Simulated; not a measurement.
# Ti4O6, a composed functional: a self-consistent calculation at fixed positions

Program: an electronic-structure code (development build), plane waves with its own PAW datasets. The cell is strained, with displaced atoms. It was generated, and needn't be a real material.

## Input

Lengths are in Å, energies in eV and positions fractional. Keys for the starting density, mixing and convergence are left out.

```yaml
crystal:
  lattice:
    - [5.43622528, -0.00577553, 0.06583072]
    - [2.96946285, 4.59173979, 0.06964329]
    - [3.02413052, 1.6532321, 4.31171215]
  atoms:
    - { symbol: Ti, position: [0.1044072, 0.09770779, 0.10155836] }
    - { symbol: Ti, position: [0.41087228, 0.39815093, 0.39220044] }
    - { symbol: Ti, position: [0.90182729, 0.89845709, 0.90274606] }
    - { symbol: Ti, position: [0.60247809, 0.60131, 0.59939864] }
    - { symbol: O, position: [0.69640317, 0.79740423, 0.25721531] }
    - { symbol: O, position: [0.25323539, 0.69962569, 0.80023284] }
    - { symbol: O, position: [0.79638423, 0.25252948, 0.69868288] }
    - { symbol: O, position: [0.3031572, 0.19529511, 0.75313558] }
    - { symbol: O, position: [0.75020887, 0.2953291, 0.20500831] }
    - { symbol: O, position: [0.20221477, 0.75083066, 0.29494026] }
kpoints:
  mp_grid: { grid: [3, 3, 3], shift: [0, 0, 0] }
magnetization:
  spin_polarized: false
scf:
  occupations: { method: gaussian, width: 0.077 }
hamiltonian:
  pseudopotentials: { kind: paw }
  xc:
    exchange: hjs_pbesol
    correlation: pbesol
    exx: { coeff: 0.16, omega: 0.249 }
basis:
  ecutwfc: 420
```

## Result

The hybrid ran on the mesh above. Its free energy and density were then corrected to a 4×4×4 mesh, by adding the change that a PBEsol run showed between the two meshes.

- Free energy: -13271.8258 eV per cell, -1327.1826 eV per atom (its zero depends on the PAW datasets)
- Valence electrons: 84
- k-points at the start of the run: 14
- Spin: not polarised

Electrons near each atom are the smooth valence density's integral over a sphere (radii in Å: Ti 1.40, O 0.95). The spheres may overlap, only waves up to 11 Å⁻¹ are summed, and the values aren't ionic charges.

| Atom | Electrons |
|---|---|
| Ti 1 | 15.58 |
| Ti 2 | 15.45 |
| Ti 3 | 15.23 |
| Ti 4 | 15.77 |
| O 5 | 6.42 |
| O 6 | 6.36 |
| O 7 | 6.34 |
| O 8 | 6.33 |
| O 9 | 6.45 |
| O 10 | 6.36 |

Long-wave Fourier components of the smooth valence density, as its integral over the cell times exp(-iG·r), in electrons:

| h k l | d, Å | Re | Im |
|---|---|---|---|
| 1 1 1 | 4.585 | 0.14 | 0.04 |
| 0 1 0 | 4.272 | 0.28 | 0.17 |
| 0 0 1 | 4.263 | 0.11 | -0.66 |
| 1 0 0 | 4.254 | -0.86 | 0.33 |
| 0 1 1 | 3.796 | 19.4 | 0.11 |
| 1 0 1 | 3.777 | 19.8 | -1.08 |
| 1 1 0 | 3.697 | 19.9 | -0.51 |
| 1 1 2 | 2.752 | -29.8 | -0.18 |
| 1 2 1 | 2.726 | -29.5 | 0.08 |
| 2 1 1 | 2.709 | -29.1 | 0.73 |
| 1 -1 0 | 2.609 | 17.2 | -1.04 |
| 0 1 -1 | 2.580 | 17.3 | 0.03 |
| 1 0 -1 | 2.578 | 17.3 | -1.38 |
| 1 2 2 | 2.366 | 0.20 | 0.34 |

This state isn't known to be the ground state.
